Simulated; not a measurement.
# Co2SrB2, a composed functional: a self-consistent calculation at fixed positions

Program: an electronic-structure code (development build), plane waves with its own PAW datasets. The cell is a known structure type with other elements put in, then strained and with its atoms displaced. It was generated, and needn't be a real material.

## Input

Lengths are in Å, energies in eV and positions fractional. Keys for the starting density, mixing and convergence are left out.

```yaml
crystal:
  lattice:
    - [-0.006467, 3.823314, 0.027739]
    - [3.598008, -0.006467, 0.092845]
    - [1.670681, 1.871051, -4.982934]
  atoms:
    - { symbol: Co, position: [0.831482, 0.26203, 0.472824] }
    - { symbol: Co, position: [0.249365, 0.787526, 0.473391] }
    - { symbol: Sr, position: [0.035245, 0.008971, 0.973466] }
    - { symbol: B, position: [0.362146, 0.361396, 0.26313] }
    - { symbol: B, position: [0.612492, 0.623536, 0.744796] }
kpoints:
  mp_grid: { grid: [5, 5, 4], shift: [0.0, 0.0, 0.0] }
magnetization:
  spin_polarized: false
scf:
  occupations: { method: fermi_dirac }
  lower_state_search: "off"
hamiltonian:
  pseudopotentials: { kind: paw }
  xc: { exchange: { pbe: 0.25, rpw86: 0.75 }, correlation: lda }
basis:
  ecutwfc: 420
```

## Result

- Free energy: -14288.2450 eV per cell, -2857.6490 eV per atom (its zero depends on the PAW datasets)
- Energy extrapolated to zero smearing: -14288.1838 eV per cell
- Valence electrons: 50
- k-points at the start of the run: 51
- Spin: not polarised

Electrons near each atom are the smooth valence density's integral over a sphere (radii in Å: Co 1.39, Sr 1.40, B 1.15). The spheres may overlap, only waves up to 11 Å⁻¹ are summed, and the values aren't ionic charges.

| Atom | Electrons |
|---|---|
| Co 1 | 16.93 |
| Co 2 | 16.92 |
| Sr 3 | 8.23 |
| B 4 | 2.82 |
| B 5 | 2.59 |

Long-wave Fourier components of the smooth valence density, as its integral over the cell times exp(-iG·r), in electrons:

| h k l | d, Å | Re | Im |
|---|---|---|---|
| 0 0 1 | 5.038 | -23.0 | -3.89 |
| 1 0 0 | 3.592 | 9.78 | -3.23 |
| 1 0 1 | 3.557 | -3.70 | 0.15 |
| 0 1 0 | 3.441 | 5.25 | -0.76 |
| 0 1 1 | 3.333 | 0.78 | 0.51 |
| 1 -1 0 | 2.624 | -15.9 | 1.63 |
| 1 1 1 | 2.614 | -16.3 | 5.35 |
| 1 0 -1 | 2.542 | -0.42 | 1.20 |
| 0 0 2 | 2.519 | 22.9 | 8.89 |
| 0 1 -1 | 2.518 | 3.44 | -0.12 |
| 1 0 2 | 2.505 | 10.9 | 0.94 |
| 0 1 2 | 2.394 | 6.41 | 1.26 |
| 1 1 0 | 2.366 | 22.9 | -9.51 |
| 1 -1 1 | 2.353 | 23.7 | 1.44 |

This state isn't known to be the ground state.
